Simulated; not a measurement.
# Bi2Pb4Te2S5Ge, r2SCAN: a self-consistent calculation at fixed positions

Program: an electronic-structure code (development build), plane waves with its own PAW datasets. The cell is a crystal's, with a point defect. It was generated, and needn't be a real material.

## Input

Lengths are in Å, energies in eV and positions fractional. Keys for the starting density, mixing and convergence are left out.

```yaml
crystal:
  lattice:
    - [2.145959, 3.714382, 0.015859]
    - [-2.163339, 3.724416, -0.002901]
    - [0.111067, -2.437615, 24.020308]
  atoms:
    - { symbol: Bi, position: [0.60581, 0.592967, 0.617507] }
    - { symbol: Bi, position: [0.406497, 0.499141, 0.36003] }
    - { symbol: Pb, position: [0.005094, 0.948471, 0.793871] }
    - { symbol: Pb, position: [0.070087, 0.074895, 0.215814] }
    - { symbol: Pb, position: [0.289803, 0.217773, 0.931915] }
    - { symbol: Pb, position: [0.769998, 0.611964, 0.074135] }
    - { symbol: Te, position: [0.810058, 0.880483, 0.570997] }
    - { symbol: Te, position: [0.119622, 0.160456, 0.448899] }
    - { symbol: S, position: [0.243933, 0.282372, 0.708283] }
    - { symbol: S, position: [0.785157, 0.759941, 0.28774] }
    - { symbol: S, position: [0.716382, 0.580731, 0.834343] }
    - { symbol: S, position: [0.384272, 0.529473, 0.130097] }
    - { symbol: S, position: [0.127902, 0.014569, 0.999649] }
    - { symbol: Ge, position: [0.519918, 0.451332, 0.505474] }
kpoints:
  mp_grid: { grid: [5, 5, 1], shift: [0.0, 0.5, 0.0] }
magnetization:
  spin_polarized: false
scf:
  occupations: { method: fermi_dirac }
  lower_state_search: "off"
hamiltonian:
  pseudopotentials: { kind: paw }
  xc: r2scan
basis:
  ecutwfc: 500
```

## Result

- Free energy: -95323.7851 eV per cell, -6808.8418 eV per atom (its zero depends on the PAW datasets)
- Energy extrapolated to zero smearing: -95323.6915 eV per cell
- Valence electrons: 162
- k-points at the start of the run: 13
- Spin: not polarised

Electrons near each atom are the smooth valence density's integral over a sphere (radii in Å: Bi 1.40, Pb 1.40, Te 1.40, S 1.32, Ge 1.40). The spheres may overlap, only waves up to 11 Å⁻¹ are summed, and the values aren't ionic charges.

| Atom | Electrons |
|---|---|
| Bi 1 | 13.15 |
| Bi 2 | 12.63 |
| Pb 3 | 11.94 |
| Pb 4 | 11.82 |
| Pb 5 | 12.08 |
| Pb 6 | 12.03 |
| Te 7 | 14.64 |
| Te 8 | 14.13 |
| S 9 | 5.08 |
| S 10 | 5.18 |
| S 11 | 5.33 |
| S 12 | 5.40 |
| S 13 | 5.49 |
| Ge 14 | 12.94 |

Long-wave Fourier components of the smooth valence density, as its integral over the cell times exp(-iG·r), in electrons:

| h k l | d, Å | Re | Im |
|---|---|---|---|
| 0 0 1 | 24.024 | -21.9 | 1.01 |
| 0 0 2 | 12.012 | 19.8 | -4.05 |
| 0 0 3 | 8.008 | -12.7 | 5.88 |
| 0 0 4 | 6.006 | 0.30 | -13.2 |
| 0 0 5 | 4.805 | 11.8 | 1.61 |
| 0 0 6 | 4.004 | -11.8 | 10.2 |
| 0 1 0 | 3.730 | -6.01 | -1.84 |
| 0 1 -1 | 3.719 | 12.9 | -6.77 |
| 1 0 0 | 3.718 | 1.87 | -0.81 |
| 1 1 -1 | 3.714 | -12.0 | -1.25 |
| 1 1 0 | 3.701 | 11.2 | -15.1 |
| 1 0 -1 | 3.698 | 21.7 | -7.41 |
| 0 1 1 | 3.654 | 4.16 | 5.86 |
| 1 0 1 | 3.651 | 4.44 | -7.67 |

This state isn't known to be the ground state.
